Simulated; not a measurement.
# I2, PBE: a self-consistent calculation at fixed positions

Program: an electronic-structure code (development build), plane waves with its own PAW datasets. The cell is a known structure type with other elements put in, at an estimated volume. It was generated, and needn't be a real material.

## Input

Lengths are in Å, energies in eV and positions fractional. Keys for the starting density, mixing and convergence are left out.

```yaml
crystal:
  lattice:
    - [1.801182, 3.119738, 0.0]
    - [-1.801182, 3.119738, 0.0]
    - [0.0, 0.0, 6.793614]
  atoms:
    - { symbol: I, position: [0.33333, 0.33334, 0.25] }
    - { symbol: I, position: [0.66666, 0.66667, 0.75] }
kpoints:
  mp_grid: { grid: [6, 6, 3], shift: [0.0, 0.0, 0.0] }
magnetization:
  spin_polarized: false
scf:
  occupations: { method: fermi_dirac }
  lower_state_search: "off"
hamiltonian:
  pseudopotentials: { kind: paw }
  xc: pbe
basis:
  ecutwfc: 420
```

## Result

- Free energy: -15024.9469 eV per cell, -7512.4735 eV per atom (its zero depends on the PAW datasets)
- Energy extrapolated to zero smearing: -15024.8824 eV per cell
- Valence electrons: 34
- k-points at the start of the run: 14
- Spin: not polarised

Electrons near each atom are the smooth valence density's integral over a sphere (radii in Å: I 1.40). The spheres may overlap, only waves up to 11 Å⁻¹ are summed, and the values aren't ionic charges.

| Atom | Electrons |
|---|---|
| I 1 | 14.89 |
| I 2 | 14.89 |

Long-wave Fourier components of the smooth valence density, as its integral over the cell times exp(-iG·r), in electrons:

| h k l | d, Å | Re | Im |
|---|---|---|---|
| 0 0 2 | 3.397 | -22.0 | 0.00 |
| 0 1 0 | 3.120 | -10.4 | 0.00 |
| 1 1 0 | 3.120 | -10.4 | 0.00 |
| 1 0 0 | 3.120 | -10.4 | 0.00 |
| 0 1 1 | 2.835 | -16.6 | 0.00 |
| 0 1 -1 | 2.835 | 16.6 | 0.00 |
| 1 1 1 | 2.835 | 16.6 | 0.00 |
| 1 1 -1 | 2.835 | -16.6 | 0.00 |
| 1 0 1 | 2.835 | -16.6 | 0.00 |
| 1 0 -1 | 2.835 | 16.6 | 0.00 |
| 0 1 2 | 2.298 | 7.66 | 0.00 |
| 0 1 -2 | 2.298 | 7.66 | 0.00 |
| 1 1 2 | 2.298 | 7.66 | 0.00 |
| 1 1 -2 | 2.298 | 7.66 | 0.00 |

This state isn't known to be the ground state.
